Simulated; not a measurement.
# Tl3S4, r2SCAN: a self-consistent calculation at fixed positions

Program: an electronic-structure code (development build), plane waves with its own PAW datasets. The cell is a crystal's, with a point defect. It was generated, and needn't be a real material.

## Input

Lengths are in Å, energies in eV and positions fractional. Keys for the starting density, mixing and convergence are left out.

```yaml
crystal:
  lattice:
    - [-3.749026, 3.847887, 3.249075]
    - [3.799456, -3.908639, 3.376378]
    - [3.737273, 3.896885, -3.318636]
  atoms:
    - { symbol: Tl, position: [0.736928, 0.261302, 0.500343] }
    - { symbol: Tl, position: [0.241875, 0.743364, 0.486371] }
    - { symbol: Tl, position: [0.249814, 0.253334, 0.996068] }
    - { symbol: S, position: [0.657952, 0.165266, 0.843813] }
    - { symbol: S, position: [0.188146, 0.311961, 0.483407] }
    - { symbol: S, position: [0.325072, 0.826154, 0.143433] }
    - { symbol: S, position: [0.818129, 0.686126, 0.508247] }
kpoints:
  mp_grid: { grid: [4, 4, 4], shift: [0.5, 0.0, 0.0] }
magnetization:
  spin_polarized: false
scf:
  occupations: { method: gaussian, width: 0.1502 }
  lower_state_search: "off"
hamiltonian:
  pseudopotentials: { kind: paw }
  xc: r2scan
basis:
  ecutwfc: 500
```

## Result

- Free energy: -37999.4169 eV per cell, -5428.4881 eV per atom (its zero depends on the PAW datasets)
- Energy extrapolated to zero smearing: -37999.3869 eV per cell
- Valence electrons: 63
- k-points at the start of the run: 32
- Spin: not polarised

Electrons near each atom are the smooth valence density's integral over a sphere (radii in Å: Tl 1.40, S 1.32). The spheres may overlap, only waves up to 11 Å⁻¹ are summed, and the values aren't ionic charges.

| Atom | Electrons |
|---|---|
| Tl 1 | 11.32 |
| Tl 2 | 11.35 |
| Tl 3 | 11.07 |
| S 4 | 5.23 |
| S 5 | 5.13 |
| S 6 | 5.23 |
| S 7 | 5.21 |

Long-wave Fourier components of the smooth valence density, as its integral over the cell times exp(-iG·r), in electrons:

| h k l | d, Å | Re | Im |
|---|---|---|---|
| 1 -1 0 | 5.409 | -13.0 | -1.84 |
| 0 0 1 | 5.393 | -14.0 | -0.64 |
| 0 1 -1 | 5.079 | 0.10 | -10.0 |
| 0 1 0 | 5.013 | -0.43 | -9.80 |
| 1 0 0 | 4.989 | -1.23 | -10.2 |
| 1 0 -1 | 4.938 | 1.66 | -9.63 |
| 1 -1 1 | 3.872 | 16.9 | 2.23 |
| 1 -1 -1 | 3.768 | 15.6 | 0.97 |
| 1 1 -1 | 3.312 | -10.5 | 0.19 |
| 1 -2 1 | 3.088 | 6.06 | 7.01 |
| 0 1 -2 | 3.064 | -8.26 | -6.68 |
| 1 -2 0 | 3.046 | -6.09 | 7.35 |
| 1 0 1 | 3.042 | -8.04 | -7.58 |
| 2 -1 0 | 3.030 | 9.11 | -6.83 |

This state isn't known to be the ground state.
